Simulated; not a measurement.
# Br2Sb2As2, BLYP with spin-orbit coupling: a self-consistent calculation at fixed positions

Program: an electronic-structure code (development build), plane waves with its own PAW datasets. The cell is a known structure type with other elements put in, at an estimated volume. It was generated, and needn't be a real material.

## Input

Lengths are in Å, energies in eV and positions fractional. Keys for the starting density, mixing and convergence are left out.

```yaml
crystal:
  lattice:
    - [4.240938, 0.0, 0.0]
    - [0.0, 4.240938, 0.0]
    - [0.0, 0.0, 8.644282]
  atoms:
    - { symbol: Br, position: [0.0, 0.5, 0.295] }
    - { symbol: Br, position: [0.5, 0.0, 0.705] }
    - { symbol: Sb, position: [0.0, 0.0, 0.0] }
    - { symbol: Sb, position: [0.5, 0.5, 0.0] }
    - { symbol: As, position: [0.0, 0.5, 0.641] }
    - { symbol: As, position: [0.5, 0.0, 0.359] }
kpoints:
  mp_grid: { grid: [4, 4, 2], shift: [0.5, 0.5, 0.5] }
magnetization:
  noncollinear: true
  spin_orbit: true
scf:
  occupations: { method: fermi_dirac }
hamiltonian:
  pseudopotentials: { kind: paw_fr }
  xc: blyp
basis:
  ecutwfc: 420
```

## Result

- Free energy: -28326.6942 eV per cell, -4721.1157 eV per atom (its zero depends on the PAW datasets)
- Energy extrapolated to zero smearing: -28326.5786 eV per cell
- Valence electrons: 74
- k-points at the start of the run: 3
- Spin: spinor wavefunctions, with every site's spin moment under 0.01 μB

Electrons near each atom are the smooth valence density's integral over a sphere (radii in Å: Br 1.40, Sb 1.40, As 1.40). The spheres may overlap, only waves up to 11 Å⁻¹ are summed, and the values aren't ionic charges.

| Atom | Electrons |
|---|---|
| Br 1 | 5.98 |
| Br 2 | 5.98 |
| Sb 3 | 13.04 |
| Sb 4 | 13.04 |
| As 5 | 13.57 |
| As 6 | 13.57 |

Long-wave Fourier components of the smooth valence density, as its integral over the cell times exp(-iG·r), in electrons:

| h k l | d, Å | Re | Im |
|---|---|---|---|
| 0 0 1 | 8.644 | 6.33 | 0.00 |
| 0 0 2 | 4.322 | 10.1 | 0.00 |
| 0 1 1 | 3.807 | 0.00 | -10.0 |
| 0 1 -1 | 3.807 | 0.00 | 10.0 |
| 1 0 1 | 3.807 | 0.00 | 10.0 |
| 1 0 -1 | 3.807 | 0.00 | -10.0 |
| 0 1 2 | 3.027 | 0.00 | 16.5 |
| 0 1 -2 | 3.027 | 0.00 | -16.5 |
| 1 0 2 | 3.027 | 0.00 | -16.5 |
| 1 0 -2 | 3.027 | 0.00 | 16.5 |
| 1 1 0 | 2.999 | -8.05 | 0.00 |
| 1 -1 0 | 2.999 | -8.05 | 0.00 |
| 0 0 3 | 2.881 | 38.2 | 0.00 |
| 1 1 1 | 2.833 | 30.4 | 0.00 |

This state isn't known to be the ground state.
